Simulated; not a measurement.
# Sc5Pd4Rh6, r2SCAN: a self-consistent calculation at fixed positions

Program: an electronic-structure code (development build), plane waves with its own PAW datasets. The cell is a known structure type with other elements put in, at an estimated volume. It was generated, and needn't be a real material.

## Input

Lengths are in Å, energies in eV and positions fractional. Keys for the starting density, mixing and convergence are left out.

```yaml
crystal:
  lattice:
    - [-1.959102, 4.660324, 6.482717]
    - [3.918204, 0.0, 0.0]
    - [1.959102, 4.660324, -6.482717]
  atoms:
    - { symbol: Sc, position: [0.0, 0.0, 0.0] }
    - { symbol: Sc, position: [0.27248, 0.27248, 0.72752] }
    - { symbol: Sc, position: [0.72752, 0.72752, 0.27248] }
    - { symbol: Sc, position: [0.6719, 0.5, 0.6719] }
    - { symbol: Sc, position: [0.3281, 0.5, 0.3281] }
    - { symbol: Pd, position: [0.43572, 0.16844, 0.09884] }
    - { symbol: Pd, position: [0.90116, 0.16844, 0.56428] }
    - { symbol: Pd, position: [0.56428, 0.83156, 0.90116] }
    - { symbol: Pd, position: [0.09884, 0.83156, 0.43572] }
    - { symbol: Rh, position: [0.72997, 0.35364, 0.02269] }
    - { symbol: Rh, position: [0.97731, 0.35364, 0.27003] }
    - { symbol: Rh, position: [0.27003, 0.64636, 0.97731] }
    - { symbol: Rh, position: [0.02269, 0.64636, 0.72997] }
    - { symbol: Rh, position: [0.41114, 0.91114, 0.58886] }
    - { symbol: Rh, position: [0.58886, 0.08886, 0.41114] }
kpoints:
  mp_grid: { grid: [3, 5, 3], shift: [0.0, 0.0, 0.0] }
magnetization:
  spin_polarized: false
scf:
  occupations: { method: cold, width: 0.089 }
  lower_state_search: "off"
hamiltonian:
  pseudopotentials: { kind: paw }
  xc: r2scan
basis:
  ecutwfc: 500
```

## Result

- Free energy: -77142.3763 eV per cell, -5142.8251 eV per atom (its zero depends on the PAW datasets)
- Energy extrapolated to zero smearing: -77142.3813 eV per cell
- Valence electrons: 229
- k-points at the start of the run: 16
- Spin: not polarised

Electrons near each atom are the smooth valence density's integral over a sphere (radii in Å: Sc 1.40, Pd 1.40, Rh 1.40). The spheres may overlap, only waves up to 11 Å⁻¹ are summed, and the values aren't ionic charges.

| Atom | Electrons |
|---|---|
| Sc 1 | 9.38 |
| Sc 2 | 9.74 |
| Sc 3 | 9.74 |
| Sc 4 | 9.68 |
| Sc 5 | 9.68 |
| Pd 6 | 17.81 |
| Pd 7 | 17.81 |
| Pd 8 | 17.81 |
| Pd 9 | 17.81 |
| Rh 10 | 16.78 |
| Rh 11 | 16.78 |
| Rh 12 | 16.78 |
| Rh 13 | 16.78 |
| Rh 14 | 16.88 |
| Rh 15 | 16.88 |

Long-wave Fourier components of the smooth valence density, as its integral over the cell times exp(-iG·r), in electrons:

| h k l | d, Å | Re | Im |
|---|---|---|---|
| 0 0 1 | 7.568 | -5.25 | 0.00 |
| 1 0 0 | 7.568 | -5.25 | 0.00 |
| 1 0 -1 | 6.483 | -26.4 | 0.00 |
| 1 0 1 | 4.660 | -13.5 | 0.00 |
| 1 0 -2 | 3.921 | -18.7 | 0.00 |
| 2 0 -1 | 3.921 | -18.7 | 0.00 |
| 0 0 2 | 3.784 | 23.0 | 0.00 |
| 2 0 0 | 3.784 | 23.0 | 0.00 |
| 0 1 0 | 3.751 | 7.74 | 0.00 |
| 1 -1 -1 | 3.751 | 7.74 | 0.00 |
| 0 1 1 | 3.612 | -36.8 | 0.00 |
| 1 -1 0 | 3.612 | -36.8 | 0.00 |
| 2 0 -2 | 3.241 | -44.6 | 0.00 |
| 0 1 -1 | 3.155 | 1.36 | 0.00 |

This state isn't known to be the ground state.
